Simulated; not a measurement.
# Cu8Cl8O4, PBE: a self-consistent calculation at fixed positions

Program: an electronic-structure code (development build), plane waves with its own PAW datasets. The cell is a slab in vacuum. It was generated, and needn't be a real material.

## Input

Lengths are in Å, energies in eV and positions fractional. Keys for the starting density, mixing and convergence are left out.

```yaml
crystal:
  lattice:
    - [5.926664, 0.0, 0.0]
    - [2.186598, 5.397373, 0.0]
    - [0.0, 0.0, 22.90509355]
  atoms:
    - { symbol: Cu, position: [0.837945, 0.811978, 0.4411657] }
    - { symbol: Cu, position: [0.28479, 0.271185, 0.64735617] }
    - { symbol: Cu, position: [0.81141, 0.30506, 0.43618386] }
    - { symbol: Cu, position: [0.262704, 0.775001, 0.64707361] }
    - { symbol: Cu, position: [0.6019, 0.582121, 0.31949285] }
    - { symbol: Cu, position: [0.072379, 0.041181, 0.54556138] }
    - { symbol: Cu, position: [0.340112, 0.794408, 0.44497116] }
    - { symbol: Cu, position: [0.768484, 0.273245, 0.65126807] }
    - { symbol: Cl, position: [0.605934, 0.151343, 0.41287211] }
    - { symbol: Cl, position: [0.042515, 0.593458, 0.60871693] }
    - { symbol: Cl, position: [0.979774, 0.365448, 0.32193798] }
    - { symbol: Cl, position: [0.454639, 0.786032, 0.53728439] }
    - { symbol: Cl, position: [0.118216, 0.452386, 0.46863199] }
    - { symbol: Cl, position: [0.561735, 0.890767, 0.68050716] }
    - { symbol: Cl, position: [0.225762, 0.770302, 0.33916585] }
    - { symbol: Cl, position: [0.651865, 0.239398, 0.55712881] }
    - { symbol: O, position: [0.027903, 0.939525, 0.45279731] }
    - { symbol: O, position: [0.467609, 0.410869, 0.67007855] }
    - { symbol: O, position: [0.646539, 0.604204, 0.42082115] }
    - { symbol: O, position: [0.109868, 0.034508, 0.61885203] }
kpoints:
  mp_grid: { grid: [4, 4, 1], shift: [0.0, 0.5, 0.0] }
magnetization:
  spin_polarized: false
scf:
  occupations: { method: fermi_dirac }
hamiltonian:
  pseudopotentials: { kind: paw }
  xc: pbe
basis:
  ecutwfc: 420
```

## Result

- Free energy: -63898.4358 eV per cell, -3194.9218 eV per atom (its zero depends on the PAW datasets)
- Energy extrapolated to zero smearing: -63898.1769 eV per cell
- Valence electrons: 232
- k-points at the start of the run: 8
- Spin: not polarised

Electrons near each atom are the smooth valence density's integral over a sphere (radii in Å: Cu 1.40, Cl 1.28, O 0.95). The spheres may overlap, only waves up to 11 Å⁻¹ are summed, and the values aren't ionic charges.

| Atom | Electrons |
|---|---|
| Cu 1 | 20.10 |
| Cu 2 | 19.54 |
| Cu 3 | 19.98 |
| Cu 4 | 19.91 |
| Cu 5 | 18.58 |
| Cu 6 | 19.27 |
| Cu 7 | 19.46 |
| Cu 8 | 19.00 |
| Cl 9 | 6.78 |
| Cl 10 | 6.39 |
| Cl 11 | 6.23 |
| Cl 12 | 6.31 |
| Cl 13 | 6.26 |
| Cl 14 | 6.23 |
| Cl 15 | 6.23 |
| Cl 16 | 6.26 |
| O 17 | 5.94 |
| O 18 | 5.82 |
| O 19 | 5.77 |
| O 20 | 5.98 |

Long-wave Fourier components of the smooth valence density, as the integral over the cell of the density times exp(-iG·r), in electrons:

| h k l | d, Å | Re | Im |
|---|---|---|---|
| 0 0 1 | 22.905 | -172 | 15.4 |
| 0 0 2 | 11.453 | 43.9 | -13.3 |
| 0 0 3 | 7.635 | 47.0 | -13.6 |
| 0 0 4 | 5.726 | -49.1 | 53.5 |
| 1 0 0 | 5.493 | 3.41 | -0.80 |
| 0 1 0 | 5.397 | 2.48 | 6.17 |
| 1 0 1 | 5.342 | 18.6 | 1.41 |
| 1 0 -1 | 5.342 | -43.3 | -1.84 |
| 0 1 1 | 5.253 | 14.7 | 11.3 |
| 0 1 -1 | 5.253 | -39.2 | -25.5 |
| 1 0 2 | 4.953 | -14.7 | -0.47 |
| 1 0 -2 | 4.953 | 69.3 | 8.19 |
| 0 1 2 | 4.882 | -4.99 | -8.06 |
| 0 1 -2 | 4.882 | 63.3 | 28.3 |

This state isn't known to be the ground state.
